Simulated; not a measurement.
# Fe2Pd6, PBE with spin-orbit coupling: a self-consistent calculation at fixed positions

Program: an electronic-structure code (development build), plane waves with its own PAW datasets. The cell is a known structure type with other elements put in, at an estimated volume. It was generated, and needn't be a real material.

## Input

Lengths are in Å, energies in eV and positions fractional. Keys for the starting density, mixing and convergence are left out.

```yaml
crystal:
  lattice:
    - [0.0, 7.587164, 0.0]
    - [3.793582, 0.0, 0.0]
    - [1.896791, 1.896791, -3.85348]
  atoms:
    - { symbol: Fe, position: [0.0, 0.0, 0.0], spin: 4, spin_axis: [0.0, 1.0, 0.0] }
    - { symbol: Fe, position: [0.5, 0.0, 0.0], spin: 4, spin_axis: [0.0, 1.0, 0.0] }
    - { symbol: Pd, position: [0.375, 0.25, 0.5], spin: 1, spin_axis: [0.0, 1.0, 0.0] }
    - { symbol: Pd, position: [0.875, 0.25, 0.5], spin: 1, spin_axis: [0.0, 1.0, 0.0] }
    - { symbol: Pd, position: [0.125, 0.75, 0.5], spin: 1, spin_axis: [0.0, 1.0, 0.0] }
    - { symbol: Pd, position: [0.625, 0.75, 0.5], spin: 1, spin_axis: [0.0, 1.0, 0.0] }
    - { symbol: Pd, position: [0.25, 0.5, 0.0], spin: 1, spin_axis: [0.0, 1.0, 0.0] }
    - { symbol: Pd, position: [0.75, 0.5, 0.0], spin: 1, spin_axis: [0.0, 1.0, 0.0] }
kpoints:
  mp_grid: { grid: [3, 5, 5], shift: [0.0, 0.0, 0.5] }
magnetization:
  noncollinear: true
  spin_orbit: true
scf:
  occupations: { method: cold, width: 0.051 }
hamiltonian:
  pseudopotentials: { kind: paw_fr }
  xc: pbe
basis:
  ecutwfc: 420
```

## Result

- Free energy: -50811.4452 eV per cell, -6351.4306 eV per atom (its zero depends on the PAW datasets)
- Energy extrapolated to zero smearing: -50811.4452 eV per cell
- Valence electrons: 140
- k-points at the start of the run: 24
- Spin: spinor wavefunctions
- Total spin moment of the cell: about (0.0, 7.3, 3.2) μB

Electrons near each atom are the smooth valence density's integral over a sphere (radii in Å: Fe 1.40, Pd 1.40). The spheres may overlap, only waves up to 11 Å⁻¹ are summed, and the values aren't ionic charges. The spin moments are the program's own, under a smooth weight round each atom that overlaps its neighbours', so an atom can show some of a neighbour's spin and they needn't add up to the total.

| Atom | Electrons | Spin moment (x, y, z), μB |
|---|---|---|
| Fe 1 | 15.47 | 0.00, 2.80, 1.24 |
| Fe 2 | 15.47 | 0.00, 2.80, 1.24 |
| Pd 3 | 17.51 | 0.00, 0.26, 0.11 |
| Pd 4 | 17.51 | 0.00, 0.26, 0.11 |
| Pd 5 | 17.51 | 0.00, 0.26, 0.11 |
| Pd 6 | 17.51 | 0.00, 0.26, 0.11 |
| Pd 7 | 17.51 | 0.00, 0.21, 0.09 |
| Pd 8 | 17.51 | 0.00, 0.21, 0.09 |

Long-wave Fourier components of the smooth valence density, as the integral over the cell of the density times exp(-iG·r), in electrons:

| h k l | d, Å | Re | Im |
|---|---|---|---|
| 0 0 1 | 3.853 | -1.81 | 0.00 |
| 0 1 0 | 3.404 | -1.24 | 0.00 |
| 0 1 1 | 3.404 | -1.24 | 0.00 |
| 2 0 0 | 3.404 | -1.24 | 0.00 |
| 2 0 1 | 3.404 | -1.24 | 0.00 |
| 2 1 1 | 2.683 | 0.10 | 0.00 |
| 2 -1 0 | 2.683 | 0.10 | 0.00 |
| 2 1 0 | 2.202 | 68.9 | 0.00 |
| 2 1 2 | 2.202 | 68.9 | 0.00 |
| 2 -1 1 | 2.202 | 68.9 | 0.00 |
| 2 -1 -1 | 2.202 | 68.9 | 0.00 |
| 0 1 2 | 2.127 | 1.52 | 0.00 |
| 0 1 -1 | 2.127 | 1.52 | 0.00 |
| 2 0 2 | 2.127 | 1.52 | 0.00 |

This state isn't known to be the ground state.
